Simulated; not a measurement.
# Ga2Ag2, PBE0: a self-consistent calculation at fixed positions

Program: an electronic-structure code (development build), plane waves with its own PAW datasets. The cell is strained, with displaced atoms. It was generated, and needn't be a real material.

## Input

Lengths are in Å, energies in eV and positions fractional. Keys for the starting density, mixing and convergence are left out.

```yaml
crystal:
  lattice:
    - [3.093233, 0.000376, -3.097682]
    - [0.00055, 3.097736, 0.000174]
    - [3.09247, 0.000724, 3.096919]
  atoms:
    - { symbol: Ga, position: [0.974661, 0.496088, 0.514151] }
    - { symbol: Ga, position: [0.517964, 0.488897, 0.998545] }
    - { symbol: Ag, position: [0.003206, 0.989745, 0.009503] }
    - { symbol: Ag, position: [0.506434, 0.010483, 0.518968] }
kpoints:
  mp_grid: { grid: [3, 4, 3], shift: [0, 0, 0] }
magnetization:
  spin_polarized: false
scf:
  occupations: { method: methfessel_paxton, width: 0.1021 }
hamiltonian:
  pseudopotentials: { kind: paw }
  xc: pbe0
basis:
  ecutwfc: 420
```

## Result

The hybrid ran on the mesh above. Its free energy and density were then corrected to a 4×6×4 mesh, by adding the change that a PBE run showed between the two meshes.

- Free energy: -22752.3400 eV per cell, -5688.0850 eV per atom (its zero depends on the PAW datasets)
- Valence electrons: 64
- k-points at the start of the run: 19
- Spin: not polarised

Electrons near each atom are the smooth valence density's integral over a sphere (radii in Å: Ga 1.40, Ag 1.40). The spheres may overlap, only waves up to 11 Å⁻¹ are summed, and the values aren't ionic charges.

| Atom | Electrons |
|---|---|
| Ga 1 | 12.23 |
| Ga 2 | 12.22 |
| Ag 3 | 18.28 |
| Ag 4 | 18.30 |

Long-wave Fourier components of the smooth valence density, as its integral over the cell times exp(-iG·r), in electrons:

| h k l | d, Å | Re | Im |
|---|---|---|---|
| 1 0 0 | 4.378 | -0.06 | 3.22 |
| 0 0 1 | 4.377 | 0.13 | 1.97 |
| 0 1 0 | 3.098 | 7.34 | -0.89 |
| 1 0 -1 | 3.097 | 7.69 | 0.38 |
| 1 0 1 | 3.093 | 7.24 | -2.79 |
| 1 1 0 | 2.529 | 0.18 | -0.19 |
| 0 1 1 | 2.529 | 0.20 | 0.90 |
| 1 -1 0 | 2.529 | -0.09 | -3.78 |
| 0 1 -1 | 2.528 | -0.11 | 1.21 |
| 1 -1 -1 | 2.190 | 33.2 | 1.35 |
| 1 1 -1 | 2.190 | 33.2 | 2.70 |
| 1 1 1 | 2.189 | 33.3 | -1.79 |
| 2 0 0 | 2.189 | 32.9 | -0.48 |
| 1 -1 1 | 2.188 | 33.3 | -3.16 |

This state isn't known to be the ground state.
